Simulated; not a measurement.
# O5CuBrBa2Cl, r2SCAN: a self-consistent calculation at fixed positions

Program: an electronic-structure code (development build), plane waves with its own PAW datasets. The cell is a crystal's, with a point defect. It was generated, and needn't be a real material.

## Input

Lengths are in Å, energies in eV and positions fractional. Keys for the starting density, mixing and convergence are left out.

```yaml
crystal:
  lattice:
    - [4.126176, 0.025636, -0.02018]
    - [0.025636, 4.196318, 0.051373]
    - [-0.050004, 0.127297, 10.077225]
  atoms:
    - { symbol: O, position: [0.484467, 0.49319, 0.008786] }
    - { symbol: Cu, position: [0.009158, 0.98521, 0.497445] }
    - { symbol: O, position: [0.479173, 0.997036, 0.50189] }
    - { symbol: O, position: [0.001172, 0.484354, 0.502517] }
    - { symbol: Br, position: [0.984753, 0.993917, 0.98738] }
    - { symbol: O, position: [0.004749, 0.014482, 0.304045] }
    - { symbol: O, position: [0.978359, 0.016785, 0.701508] }
    - { symbol: Ba, position: [0.506066, 0.530324, 0.314549] }
    - { symbol: Ba, position: [0.495973, 0.485346, 0.680276] }
    - { symbol: Cl, position: [0.919972, 0.447676, 0.081275] }
kpoints:
  mp_grid: { grid: [4, 4, 2], shift: [0.0, 0.5, 0.5] }
magnetization:
  spin_polarized: false
scf:
  occupations: { method: cold, width: 0.0219 }
  lower_state_search: "off"
hamiltonian:
  pseudopotentials: { kind: paw }
  xc: r2scan
basis:
  ecutwfc: 500
```

## Result

- Free energy: -25275.4489 eV per cell, -2527.5449 eV per atom (its zero depends on the PAW datasets)
- Energy extrapolated to zero smearing: -25275.4491 eV per cell
- Valence electrons: 83
- k-points at the start of the run: 16
- Spin: not polarised

Electrons near each atom are the smooth valence density's integral over a sphere (radii in Å: O 0.95, Cu 1.40, Br 1.40, Ba 1.40, Cl 1.28). The spheres may overlap, only waves up to 11 Å⁻¹ are summed, and the values aren't ionic charges.

| Atom | Electrons |
|---|---|
| O 1 | 5.42 |
| Cu 2 | 18.86 |
| O 3 | 5.58 |
| O 4 | 5.58 |
| Br 5 | 6.12 |
| O 6 | 5.52 |
| O 7 | 5.48 |
| Ba 8 | 7.36 |
| Ba 9 | 7.35 |
| Cl 10 | 6.29 |

Long-wave Fourier components of the smooth valence density, as its integral over the cell times exp(-iG·r), in electrons:

| h k l | d, Å | Re | Im |
|---|---|---|---|
| 0 0 1 | 10.075 | -23.4 | -3.17 |
| 0 0 2 | 5.037 | 23.5 | -4.07 |
| 0 1 0 | 4.195 | 10.6 | -1.00 |
| 1 0 0 | 4.126 | 18.8 | 1.08 |
| 0 1 1 | 3.908 | -18.7 | 0.21 |
| 0 1 -1 | 3.839 | -20.1 | -4.61 |
| 1 0 -1 | 3.832 | -13.2 | 4.62 |
| 1 0 1 | 3.805 | -12.3 | 1.63 |
| 0 0 3 | 3.358 | -0.53 | -4.21 |
| 0 1 2 | 3.264 | 7.34 | 5.83 |
| 1 0 -2 | 3.208 | 10.8 | -0.36 |
| 0 1 -2 | 3.185 | 10.8 | -4.10 |
| 1 0 2 | 3.176 | 13.9 | -2.11 |
| 1 1 0 | 2.960 | 25.6 | -2.80 |

This state isn't known to be the ground state.
